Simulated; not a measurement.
# Be3F6, PBE: a self-consistent calculation at fixed positions

Program: an electronic-structure code (development build), plane waves with its own PAW datasets. The cell matches entry 1537223 of the Crystallography Open Database, at 1.016 times its volume per atom.

## Input

Lengths are in Å, energies in eV and positions fractional. Keys for the starting density, mixing and convergence are left out.

```yaml
crystal:
  lattice:
    - [4.712251, 0.0, 0.0]
    - [-2.356126, 4.080932, 0.0]
    - [0.0, 0.0, 5.211822]
  atoms:
    - { symbol: Be, position: [0.47, 0.0, 0.3333] }
    - { symbol: Be, position: [0.0, 0.47, 0.66663] }
    - { symbol: Be, position: [0.53, 0.53, 0.99997] }
    - { symbol: F, position: [0.419, 0.269, 0.213] }
    - { symbol: F, position: [0.731, 0.15, 0.54633] }
    - { symbol: F, position: [0.85, 0.581, 0.87967] }
    - { symbol: F, position: [0.269, 0.419, 0.787] }
    - { symbol: F, position: [0.15, 0.731, 0.45367] }
    - { symbol: F, position: [0.581, 0.85, 0.12033] }
kpoints:
  mp_grid: { grid: [5, 5, 4], shift: [0.0, 0.0, 0.5] }
magnetization:
  spin_polarized: false
scf:
  occupations: { method: fermi_dirac }
  lower_state_search: "off"
hamiltonian:
  pseudopotentials: { kind: paw }
  xc: pbe
basis:
  ecutwfc: 420
```

## Result

- Free energy: -5141.0410 eV per cell, -571.2268 eV per atom (its zero depends on the PAW datasets)
- Energy extrapolated to zero smearing: -5141.0410 eV per cell
- Valence electrons: 48
- k-points at the start of the run: 18
- Spin: not polarised

Electrons near each atom are the smooth valence density's integral over a sphere (radii in Å: Be 1.31, F 0.96). The spheres may overlap, only waves up to 11 Å⁻¹ are summed, and the values aren't ionic charges.

| Atom | Electrons |
|---|---|
| Be 1 | 5.98 |
| Be 2 | 5.98 |
| Be 3 | 5.98 |
| F 4 | 6.84 |
| F 5 | 6.84 |
| F 6 | 6.84 |
| F 7 | 6.84 |
| F 8 | 6.84 |
| F 9 | 6.84 |

Long-wave Fourier components of the smooth valence density, as its integral over the cell times exp(-iG·r), in electrons:

| h k l | d, Å | Re | Im |
|---|---|---|---|
| 1 -1 0 | 4.081 | -5.77 | 0.00 |
| 0 1 0 | 4.081 | -5.77 | 0.00 |
| 1 0 0 | 4.081 | -5.77 | 0.00 |
| 0 1 1 | 3.213 | -4.07 | -7.05 |
| 0 1 -1 | 3.213 | -7.03 | 12.2 |
| 1 -1 1 | 3.213 | 8.14 | 0.00 |
| 1 -1 -1 | 3.213 | 14.1 | 0.00 |
| 1 0 1 | 3.213 | -7.03 | 12.2 |
| 1 0 -1 | 3.213 | -4.07 | -7.05 |
| 1 1 0 | 2.356 | -5.34 | 11.0 |
| 1 -2 0 | 2.356 | -5.34 | 11.0 |
| 2 -1 0 | 2.356 | -5.34 | -11.0 |
| 0 1 2 | 2.196 | 1.46 | -2.53 |
| 0 1 -2 | 2.196 | 9.40 | 16.3 |

This state isn't known to be the ground state.
